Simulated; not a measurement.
# Y2P2O8, PBE: a self-consistent calculation at fixed positions

Program: an electronic-structure code (development build), plane waves with its own PAW datasets. The cell matches entry 1530427 of the Crystallography Open Database, at 1.014 times its volume per atom.

## Input

Lengths are in Å, energies in eV and positions fractional. Keys for the starting density, mixing and convergence are left out.

```yaml
crystal:
  lattice:
    - [-3.45667156, 3.45667156, 3.02268516]
    - [3.45667156, -3.45667156, 3.02268516]
    - [3.45667156, 3.45667156, -3.02268516]
  atoms:
    - { symbol: "Y", position: [0.875, 0.125, 0.75] }
    - { symbol: "Y", position: [0.125, 0.875, 0.25] }
    - { symbol: P, position: [0.625, 0.375, 0.25] }
    - { symbol: P, position: [0.375, 0.625, 0.75] }
    - { symbol: O, position: [0.6398, 0.2147, 0.4251] }
    - { symbol: O, position: [0.2147, 0.2896, 0.5749] }
    - { symbol: O, position: [0.2896, 0.2147, 0.0749] }
    - { symbol: O, position: [0.2147, 0.6398, 0.9251] }
    - { symbol: O, position: [0.3602, 0.7853, 0.5749] }
    - { symbol: O, position: [0.7853, 0.3602, 0.0749] }
    - { symbol: O, position: [0.7104, 0.7853, 0.9251] }
    - { symbol: O, position: [0.7853, 0.7104, 0.4251] }
kpoints:
  mp_grid: { grid: [4, 4, 4], shift: [0.0, 0.0, 0.0] }
magnetization:
  spin_polarized: false
scf:
  occupations: { method: gaussian, width: 0.0823 }
hamiltonian:
  pseudopotentials: { kind: paw }
  xc: pbe
basis:
  ecutwfc: 420
```

## Result

- Free energy: -13764.6361 eV per cell, -1147.0530 eV per atom (its zero depends on the PAW datasets)
- Energy extrapolated to zero smearing: -13764.6361 eV per cell
- Valence electrons: 80
- k-points at the start of the run: 13
- Spin: not polarised

Electrons near each atom are the smooth valence density's integral over a sphere (radii in Å: Y 1.40, P 1.39, O 0.95). The spheres may overlap, only waves up to 11 Å⁻¹ are summed, and the values aren't ionic charges.

| Atom | Electrons |
|---|---|
| Y 1 | 8.91 |
| Y 2 | 8.91 |
| P 3 | 9.56 |
| P 4 | 9.56 |
| O 5 | 5.92 |
| O 6 | 5.92 |
| O 7 | 5.92 |
| O 8 | 5.92 |
| O 9 | 5.92 |
| O 10 | 5.92 |
| O 11 | 5.92 |
| O 12 | 5.92 |

Long-wave Fourier components of the smooth valence density, as its integral over the cell times exp(-iG·r), in electrons:

| h k l | d, Å | Re | Im |
|---|---|---|---|
| 0 1 0 | 4.551 | 1.70 | 0.00 |
| 0 1 -1 | 4.551 | -1.70 | 0.00 |
| 1 0 0 | 4.551 | 1.70 | 0.00 |
| 1 0 -1 | 4.551 | 1.70 | 0.00 |
| 1 -1 1 | 3.457 | -24.0 | 0.00 |
| 1 -1 -1 | 3.457 | 24.0 | 0.00 |
| 2 -1 -1 | 2.753 | -4.74 | 0.00 |
| 0 1 1 | 2.753 | -4.74 | 0.00 |
| 0 1 -2 | 2.753 | 4.74 | 0.00 |
| 1 0 1 | 2.753 | 4.74 | 0.00 |
| 1 0 -2 | 2.753 | 4.74 | 0.00 |
| 1 -2 0 | 2.753 | 4.74 | 0.00 |
| 1 -2 1 | 2.753 | 4.74 | 0.00 |
| 2 -1 0 | 2.753 | 4.74 | 0.00 |

This state isn't known to be the ground state.
